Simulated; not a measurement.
# OCH2, PBE: a self-consistent calculation at fixed positions

Program: an electronic-structure code (development build), plane waves with its own PAW datasets. The system is an isolated atom, molecule or cluster in a periodic box.

## Input

Lengths are in Å, energies in eV and positions fractional. Keys for the starting density, mixing and convergence are left out.

```yaml
crystal:
  lattice:
    - [9.52768, 0.0, 0.0]
    - [0.0, 8.479002, 0.0]
    - [0.0, 0.0, 9.991735]
  atoms:
    - { symbol: O, position: [0.580397517, 0.476813771, 0.40011452] }
    - { symbol: C, position: [0.516312695, 0.479481425, 0.514212799] }
    - { symbol: H, position: [0.567974142, 0.471498667, 0.59988548] }
    - { symbol: H, position: [0.419602483, 0.528501333, 0.510164698] }
kpoints:
  mp_grid: { grid: [1, 1, 1], shift: [0.0, 0.0, 0.0] }
magnetization:
  spin_polarized: false
scf:
  occupations: { method: fermi_dirac }
  lower_state_search: "off"
hamiltonian:
  pseudopotentials: { kind: paw }
  xc: pbe
basis:
  ecutwfc: 420
```

## Result

- Free energy: -848.0943 eV per cell, -212.0236 eV per atom (its zero depends on the PAW datasets)
- Energy extrapolated to zero smearing: -848.0943 eV per cell
- Valence electrons: 12
- k-points at the start of the run: 1
- Spin: not polarised

Electrons near each atom are the smooth valence density's integral over a sphere (radii in Å: O 0.95, C 1.06, H 0.66). The spheres may overlap, only waves up to 11 Å⁻¹ are summed, and the values aren't ionic charges.

| Atom | Electrons |
|---|---|
| O 1 | 5.76 |
| C 2 | 4.90 |
| H 3 | 1.01 |
| H 4 | 0.99 |

Long-wave Fourier components of the smooth valence density, as its integral over the cell times exp(-iG·r), in electrons:

| h k l | d, Å | Re | Im |
|---|---|---|---|
| 0 0 1 | 9.992 | -10.2 | -2.70 |
| 1 0 0 | 9.528 | -10.5 | 3.25 |
| 0 1 0 | 8.479 | -11.2 | -1.34 |
| 1 0 1 | 6.895 | 10.4 | -0.32 |
| 1 0 -1 | 6.895 | 7.45 | -4.75 |
| 0 1 1 | 6.465 | 9.14 | 3.65 |
| 0 1 -1 | 6.465 | 9.90 | -1.46 |
| 1 1 0 | 6.334 | 10.4 | -1.89 |
| 1 -1 0 | 6.334 | 9.24 | -4.22 |
| 1 1 1 | 5.350 | -9.95 | -0.87 |
| 1 1 -1 | 5.350 | -7.77 | 3.71 |
| 1 -1 1 | 5.350 | -9.58 | 1.43 |
| 1 -1 -1 | 5.350 | -6.18 | 5.24 |
| 0 0 2 | 4.996 | 5.80 | 3.80 |

This state isn't known to be the ground state.
